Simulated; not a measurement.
# SeGe2Ru2, PBE: a self-consistent calculation at fixed positions

Program: an electronic-structure code (development build), plane waves with its own PAW datasets. The cell is a known structure type with other elements put in, then strained and with its atoms displaced. It was generated, and needn't be a real material.

## Input

Lengths are in Å, energies in eV and positions fractional. Keys for the starting density, mixing and convergence are left out.

```yaml
crystal:
  lattice:
    - [0.075846, 4.300591, 0.020065]
    - [4.357289, 0.075846, 0.029999]
    - [2.182283, 2.165287, -4.887668]
  atoms:
    - { symbol: Se, position: [0.991286, 0.001594, 0.989086] }
    - { symbol: Ge, position: [0.370645, 0.422009, 0.257558] }
    - { symbol: Ge, position: [0.609799, 0.628432, 0.7502] }
    - { symbol: Ru, position: [0.768886, 0.25803, 0.492989] }
    - { symbol: Ru, position: [0.2654, 0.742131, 0.511694] }
kpoints:
  mp_grid: { grid: [5, 5, 4], shift: [0.5, 0.5, 0.5] }
magnetization:
  spin_polarized: false
scf:
  occupations: { method: fermi_dirac, width: 0.079 }
  lower_state_search: "off"
hamiltonian:
  pseudopotentials: { kind: paw }
  xc: pbe
basis:
  ecutwfc: 420
```

## Result

- Free energy: -25814.9367 eV per cell, -5162.9873 eV per atom (its zero depends on the PAW datasets)
- Energy extrapolated to zero smearing: -25814.8894 eV per cell
- Valence electrons: 76
- k-points at the start of the run: 50
- Spin: not polarised

Electrons near each atom are the smooth valence density's integral over a sphere (radii in Å: Se 1.40, Ge 1.40, Ru 1.40). The spheres may overlap, only waves up to 11 Å⁻¹ are summed, and the values aren't ionic charges.

| Atom | Electrons |
|---|---|
| Se 1 | 14.63 |
| Ge 2 | 13.35 |
| Ge 3 | 13.30 |
| Ru 4 | 15.15 |
| Ru 5 | 15.21 |

Long-wave Fourier components of the smooth valence density, as its integral over the cell times exp(-iG·r), in electrons:

| h k l | d, Å | Re | Im |
|---|---|---|---|
| 0 0 1 | 4.912 | -13.1 | 1.32 |
| 0 1 0 | 4.002 | -6.08 | 2.66 |
| 0 1 1 | 3.961 | -0.38 | 3.07 |
| 1 0 0 | 3.951 | -3.34 | -0.34 |
| 1 0 1 | 3.925 | -1.10 | 0.85 |
| 1 1 1 | 3.114 | 10.3 | 1.37 |
| 1 -1 0 | 3.007 | 10.3 | 7.03 |
| 1 1 0 | 2.650 | 29.8 | -1.69 |
| 0 1 -1 | 2.635 | 22.8 | -2.27 |
| 1 0 -1 | 2.616 | 21.1 | 1.07 |
| 1 1 2 | 2.611 | 22.4 | 0.03 |
| 0 1 2 | 2.600 | 25.1 | -1.81 |
| 1 0 2 | 2.594 | 21.3 | 2.30 |
| 1 -1 1 | 2.568 | 27.1 | -0.49 |

This state isn't known to be the ground state.
